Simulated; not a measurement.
# Cu2S4N4C4, r2SCAN: a self-consistent calculation at fixed positions

Program: an electronic-structure code (development build), plane waves with its own PAW datasets. The cell is a known structure type with other elements put in, then strained and with its atoms displaced. It was generated, and needn't be a real material.

## Input

Lengths are in Å, energies in eV and positions fractional. Keys for the starting density, mixing and convergence are left out.

```yaml
crystal:
  lattice:
    - [4.803653, -0.065847, 0.03637]
    - [-0.390391, 5.482084, -0.000538]
    - [-1.177124, -1.826736, 9.681015]
  atoms:
    - { symbol: Cu, position: [0.674243, 0.180019, 0.244873] }
    - { symbol: Cu, position: [0.309848, 0.817457, 0.75792] }
    - { symbol: S, position: [0.238172, 0.86361, 0.100035] }
    - { symbol: S, position: [0.759046, 0.128487, 0.906825] }
    - { symbol: S, position: [0.12704, 0.283525, 0.625927] }
    - { symbol: S, position: [0.870411, 0.71242, 0.36839] }
    - { symbol: "N", position: [0.362675, 0.407519, 0.154619] }
    - { symbol: "N", position: [0.639912, 0.585386, 0.852529] }
    - { symbol: "N", position: [0.421962, 0.232817, 0.408595] }
    - { symbol: "N", position: [0.589433, 0.781138, 0.592258] }
    - { symbol: C, position: [0.325991, 0.613424, 0.126604] }
    - { symbol: C, position: [0.698036, 0.40209, 0.872236] }
    - { symbol: C, position: [0.296586, 0.251155, 0.502206] }
    - { symbol: C, position: [0.708246, 0.747512, 0.498132] }
kpoints:
  mp_grid: { grid: [4, 4, 2], shift: [0.0, 0.0, 0.0] }
magnetization:
  spin_polarized: false
scf:
  occupations: { method: methfessel_paxton, width: 0.0696 }
  lower_state_search: "off"
hamiltonian:
  pseudopotentials: { kind: paw }
  xc: r2scan
basis:
  ecutwfc: 500
```

## Result

- Free energy: -19422.4762 eV per cell, -1387.3197 eV per atom (its zero depends on the PAW datasets)
- Energy extrapolated to zero smearing: -19422.4756 eV per cell
- Valence electrons: 98
- k-points at the start of the run: 20
- Spin: not polarised

Electrons near each atom are the smooth valence density's integral over a sphere (radii in Å: Cu 1.40, S 1.32, N 1.02, C 1.06). The spheres may overlap, only waves up to 11 Å⁻¹ are summed, and the values aren't ionic charges.

| Atom | Electrons |
|---|---|
| Cu 1 | 17.95 |
| Cu 2 | 17.85 |
| S 3 | 5.79 |
| S 4 | 5.55 |
| S 5 | 5.78 |
| S 6 | 5.70 |
| N 7 | 5.13 |
| N 8 | 5.44 |
| N 9 | 5.35 |
| N 10 | 5.37 |
| C 11 | 4.81 |
| C 12 | 5.09 |
| C 13 | 5.08 |
| C 14 | 5.08 |

Long-wave Fourier components of the smooth valence density, as the integral over the cell of the density times exp(-iG·r), in electrons:

| h k l | d, Å | Re | Im |
|---|---|---|---|
| 0 0 1 | 9.691 | -1.85 | -0.41 |
| 0 1 0 | 5.380 | 7.09 | 0.22 |
| 0 1 -1 | 5.127 | 24.4 | 0.71 |
| 0 0 2 | 4.845 | -24.0 | 0.58 |
| 1 0 0 | 4.749 | -24.7 | -0.12 |
| 1 0 -1 | 4.494 | -19.2 | -2.00 |
| 0 1 1 | 4.371 | -28.3 | 0.57 |
| 1 0 1 | 4.067 | 16.9 | 1.69 |
| 0 1 -2 | 3.989 | -10.9 | 0.13 |
| 1 -1 0 | 3.764 | -18.3 | -1.52 |
| 1 0 -2 | 3.628 | 26.1 | 1.00 |
| 1 -1 1 | 3.545 | -16.4 | -0.15 |
| 1 -1 -1 | 3.473 | -6.39 | 0.02 |
| 1 1 -1 | 3.426 | -13.2 | -1.64 |

This state isn't known to be the ground state.
